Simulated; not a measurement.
# SmSi2W2, a composed functional: a self-consistent calculation at fixed positions

Program: an electronic-structure code (development build), plane waves with its own PAW datasets. The cell is a known structure type with other elements put in, at an estimated volume. It was generated, and needn't be a real material.

## Input

Lengths are in Å, energies in eV and positions fractional. Keys for the starting density, mixing and convergence are left out.

```yaml
crystal:
  lattice:
    - [0.0, 4.174931, 0.0]
    - [4.174931, 0.0, 0.0]
    - [2.087466, 2.087466, -4.948384]
  atoms:
    - { symbol: Sm, position: [0.0, 0.0, 0.0] }
    - { symbol: Si, position: [0.375, 0.375, 0.25] }
    - { symbol: Si, position: [0.625, 0.625, 0.75] }
    - { symbol: W, position: [0.75, 0.25, 0.5] }
    - { symbol: W, position: [0.25, 0.75, 0.5] }
kpoints:
  mp_grid: { grid: [5, 5, 4], shift: [0.5, 0.5, 0.5] }
magnetization:
  spin_polarized: false
scf:
  occupations: { method: fermi_dirac }
  lower_state_search: "off"
hamiltonian:
  pseudopotentials: { kind: paw }
  xc: { exchange: { slater: 0.49, pbe: 0.51 }, correlation: pbe }
basis:
  ecutwfc: 420
```

## Result

- Free energy: -29777.2728 eV per cell, -5955.4546 eV per atom (its zero depends on the PAW datasets)
- Energy extrapolated to zero smearing: -29776.8804 eV per cell
- Valence electrons: 52
- k-points at the start of the run: 30
- Spin: not polarised

Electrons near each atom are the smooth valence density's integral over a sphere (radii in Å: Sm 1.40, Si 1.40, W 1.40). The spheres may overlap, only waves up to 11 Å⁻¹ are summed, and the values aren't ionic charges.

| Atom | Electrons |
|---|---|
| Sm 1 | 13.75 |
| Si 2 | 4.08 |
| Si 3 | 4.08 |
| W 4 | 12.74 |
| W 5 | 12.74 |

Long-wave Fourier components of the smooth valence density, as its integral over the cell times exp(-iG·r), in electrons:

| h k l | d, Å | Re | Im |
|---|---|---|---|
| 0 0 1 | 4.948 | -9.45 | 0.00 |
| 0 1 1 | 3.847 | 8.01 | 0.00 |
| 1 0 1 | 3.847 | 8.01 | 0.00 |
| 0 1 0 | 3.847 | 8.01 | 0.00 |
| 1 0 0 | 3.847 | 8.01 | 0.00 |
| 1 1 1 | 2.952 | -3.82 | 0.00 |
| 1 -1 0 | 2.952 | -3.82 | 0.00 |
| 0 1 2 | 2.588 | 8.33 | 0.00 |
| 1 0 -1 | 2.588 | 8.33 | 0.00 |
| 0 1 -1 | 2.588 | 8.33 | 0.00 |
| 1 0 2 | 2.588 | 8.33 | 0.00 |
| 1 1 2 | 2.535 | 18.8 | 0.00 |
| 1 -1 -1 | 2.535 | 18.8 | 0.00 |
| 1 1 0 | 2.535 | 18.8 | 0.00 |

This state isn't known to be the ground state.
